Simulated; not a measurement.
# ErTe3, a composed functional: a self-consistent calculation at fixed positions

Program: an electronic-structure code (development build), plane waves with its own PAW datasets. The system is an isolated atom, molecule or cluster in a periodic box.

## Input

Lengths are in Å, energies in eV and positions fractional. Keys for the starting density, mixing and convergence are left out.

```yaml
crystal:
  lattice:
    - [13.176317, 0.0, 0.0]
    - [0.0, 9.620006, 0.0]
    - [0.0, 0.0, 10.642647]
  atoms:
    - { symbol: Er, position: [0.503678001, 0.38600811, 0.548056873], spin: 3 }
    - { symbol: Te, position: [0.453152713, 0.614015927, 0.348895278] }
    - { symbol: Te, position: [0.281806298, 0.385984073, 0.651104722] }
    - { symbol: Te, position: [0.718193702, 0.393162115, 0.446060871] }
kpoints:
  mp_grid: { grid: [1, 1, 1], shift: [0.0, 0.0, 0.0] }
magnetization:
  spin_polarized: true
scf:
  occupations: { method: fermi_dirac, width: 0.0135 }
hamiltonian:
  pseudopotentials: { kind: paw }
  xc: { exchange: { rpbe: 0.54, rpw86: 0.46 }, correlation: pbe }
basis:
  ecutwfc: 420
```

## Result

- Free energy: -33148.1144 eV per cell, -8287.0286 eV per atom (its zero depends on the PAW datasets)
- Energy extrapolated to zero smearing: -33148.1142 eV per cell
- Valence electrons: 70
- k-points at the start of the run: 1
- Spin: collinear
- Total spin moment of the cell: about 2.0 μB

Electrons near each atom are the smooth valence density's integral over a sphere (radii in Å: Er 1.40, Te 1.40). The spheres may overlap, only waves up to 11 Å⁻¹ are summed, and the values aren't ionic charges. The spin moments are the program's own, from other spheres that don't overlap.

| Atom | Electrons | Spin moment, μB |
|---|---|---|
| Er 1 | 19.75 | 2.52 |
| Te 2 | 13.91 | -0.43 |
| Te 3 | 13.93 | 0.60 |
| Te 4 | 13.94 | -0.47 |

Long-wave Fourier components of the smooth valence density, as its integral over the cell times exp(-iG·r), in electrons:

| h k l | d, Å | Re | Im |
|---|---|---|---|
| 1 0 0 | 13.176 | -42.0 | -4.05 |
| 0 0 1 | 10.643 | -52.0 | 0.98 |
| 0 1 0 | 9.620 | -50.2 | -22.8 |
| 1 0 1 | 8.279 | 45.0 | 1.00 |
| 1 0 -1 | 8.279 | 18.9 | -7.39 |
| 1 1 0 | 7.770 | 32.8 | 10.0 |
| 1 -1 0 | 7.770 | 27.6 | -5.11 |
| 0 1 1 | 7.137 | 53.7 | 20.2 |
| 0 1 -1 | 7.137 | 21.4 | 21.4 |
| 2 0 0 | 6.588 | 4.97 | 6.98 |
| 1 1 1 | 6.275 | -48.8 | -22.1 |
| 1 1 -1 | 6.275 | -6.52 | 8.14 |
| 1 -1 1 | 6.275 | -16.2 | 21.5 |
| 1 -1 -1 | 6.275 | -20.8 | 3.02 |

This state isn't known to be the ground state.
